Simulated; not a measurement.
# Sr2Ag2As2, a composed functional: a self-consistent calculation at fixed positions

Program: an electronic-structure code (development build), plane waves with its own PAW datasets. The cell matches entry 7209311 of the Crystallography Open Database, at 1.050 times its volume per atom.

## Input

Lengths are in Å, energies in eV and positions fractional. Keys for the starting density, mixing and convergence are left out.

```yaml
crystal:
  lattice:
    - [4.602903, 0.0, 0.0]
    - [-2.301451, 3.986232, 0.0]
    - [0.0, 0.0, 8.42629]
  atoms:
    - { symbol: Sr, position: [0.0, 0.0, 0.0] }
    - { symbol: Sr, position: [0.0, 0.0, 0.5] }
    - { symbol: Ag, position: [0.3333, 0.6667, 0.75] }
    - { symbol: Ag, position: [0.6666, 0.3333, 0.25] }
    - { symbol: As, position: [0.3333, 0.6667, 0.25] }
    - { symbol: As, position: [0.6666, 0.3333, 0.75] }
kpoints:
  mp_grid: { grid: [5, 5, 2], shift: [0.0, 0.0, 0.5] }
magnetization:
  spin_polarized: false
scf:
  occupations: { method: fermi_dirac }
  lower_state_search: "off"
hamiltonian:
  pseudopotentials: { kind: paw }
  xc:
    exchange: { pbe: { weight: 1.0, kappa: 0.772, mu: 0.2535 } }
    correlation: pbesol
basis:
  ecutwfc: 420
```

## Result

- Free energy: -32151.7184 eV per cell, -5358.6197 eV per atom (its zero depends on the PAW datasets)
- Energy extrapolated to zero smearing: -32151.7105 eV per cell
- Valence electrons: 88
- k-points at the start of the run: 9
- Spin: not polarised

Electrons near each atom are the smooth valence density's integral over a sphere (radii in Å: Sr 1.40, Ag 1.40, As 1.40). The spheres may overlap, only waves up to 11 Å⁻¹ are summed, and the values aren't ionic charges.

| Atom | Electrons |
|---|---|
| Sr 1 | 8.00 |
| Sr 2 | 8.00 |
| Ag 3 | 18.13 |
| Ag 4 | 18.13 |
| As 5 | 14.09 |
| As 6 | 14.09 |

Long-wave Fourier components of the smooth valence density, as its integral over the cell times exp(-iG·r), in electrons:

| h k l | d, Å | Re | Im |
|---|---|---|---|
| 0 0 2 | 4.213 | -42.0 | 0.00 |
| 0 1 0 | 3.986 | -14.6 | 0.00 |
| 1 0 0 | 3.986 | -14.6 | -0.01 |
| 1 -1 0 | 3.986 | -14.6 | -0.01 |
| 0 1 1 | 3.603 | -4.99 | 0.00 |
| 0 1 -1 | 3.603 | 4.99 | 0.00 |
| 1 0 1 | 3.603 | 4.99 | 0.00 |
| 1 0 -1 | 3.603 | -4.99 | 0.00 |
| 1 -1 1 | 3.603 | -4.99 | 0.00 |
| 1 -1 -1 | 3.603 | 4.99 | 0.00 |
| 0 1 2 | 2.896 | 31.0 | 0.00 |
| 0 1 -2 | 2.896 | 31.0 | 0.00 |
| 1 0 2 | 2.896 | 31.0 | 0.01 |
| 1 0 -2 | 2.896 | 31.0 | 0.01 |

This state isn't known to be the ground state.
